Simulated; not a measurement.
# Rb2F8Au2, PBE with spin-orbit coupling: a self-consistent calculation at fixed positions

Program: an electronic-structure code (development build), plane waves with its own PAW datasets. The cell is strained, with displaced atoms. It was generated, and needn't be a real material.

## Input

Lengths are in Å, energies in eV and positions fractional. Keys for the starting density, mixing and convergence are left out.

```yaml
crystal:
  lattice:
    - [0.016076, 5.99554, 0.020334]
    - [5.99984, 0.016076, 0.013122]
    - [2.995377, 2.986313, -5.760607]
  atoms:
    - { symbol: Rb, position: [0.174736, 0.245201, 0.520351] }
    - { symbol: Rb, position: [0.726344, 0.726248, 0.505874] }
    - { symbol: F, position: [0.792656, 0.257988, 0.764008] }
    - { symbol: F, position: [0.334114, 0.448041, 0.753797] }
    - { symbol: F, position: [0.494737, 0.983287, 0.747379] }
    - { symbol: F, position: [0.931986, 0.77607, 0.781271] }
    - { symbol: F, position: [0.701269, 0.546558, 0.242015] }
    - { symbol: F, position: [0.204379, 0.696247, 0.282243] }
    - { symbol: F, position: [0.027125, 0.248884, 0.275152] }
    - { symbol: F, position: [0.5694, 0.06392, 0.237162] }
    - { symbol: Au, position: [0.528432, 0.947344, 0.003361] }
    - { symbol: Au, position: [0.01044, 0.51858, 0.983756] }
kpoints:
  mp_grid: { grid: [4, 4, 3], shift: [0.0, 0.5, 0.5] }
magnetization:
  noncollinear: true
  spin_orbit: true
scf:
  occupations: { method: fermi_dirac }
hamiltonian:
  pseudopotentials: { kind: paw_fr }
  xc: pbe
basis:
  ecutwfc: 420
```

## Result

- Free energy: -39372.2730 eV per cell, -3281.0227 eV per atom (its zero depends on the PAW datasets)
- Energy extrapolated to zero smearing: -39372.2722 eV per cell
- Valence electrons: 112
- k-points at the start of the run: 24
- Spin: spinor wavefunctions, with every site's spin moment under 0.01 μB

Electrons near each atom are the smooth valence density's integral over a sphere (radii in Å: Rb 1.40, F 0.96, Au 1.40). The spheres may overlap, only waves up to 11 Å⁻¹ are summed, and the values aren't ionic charges.

| Atom | Electrons |
|---|---|
| Rb 1 | 7.64 |
| Rb 2 | 7.55 |
| F 3 | 6.69 |
| F 4 | 6.63 |
| F 5 | 6.73 |
| F 6 | 6.75 |
| F 7 | 6.62 |
| F 8 | 6.65 |
| F 9 | 6.66 |
| F 10 | 6.61 |
| Au 11 | 17.94 |
| Au 12 | 17.90 |

Long-wave Fourier components of the smooth valence density, as its integral over the cell times exp(-iG·r), in electrons:

| h k l | d, Å | Re | Im |
|---|---|---|---|
| 0 0 1 | 5.777 | 18.6 | 2.42 |
| 1 0 0 | 5.336 | 0.49 | 7.15 |
| 0 1 0 | 5.334 | -2.85 | 4.25 |
| 0 1 1 | 5.315 | 1.70 | 8.62 |
| 1 0 1 | 5.307 | -3.18 | 3.70 |
| 1 1 1 | 4.252 | -31.5 | 3.94 |
| 1 -1 0 | 4.230 | -27.6 | 11.0 |
| 1 1 0 | 3.438 | -34.8 | 1.44 |
| 1 -1 -1 | 3.416 | -32.4 | -1.51 |
| 1 1 2 | 3.412 | -35.5 | -5.54 |
| 1 -1 1 | 3.410 | -31.4 | 4.56 |
| 1 0 -1 | 3.250 | -1.20 | 3.95 |
| 0 1 -1 | 3.248 | -0.34 | 4.32 |
| 0 1 2 | 3.235 | -2.33 | 4.04 |

This state isn't known to be the ground state.
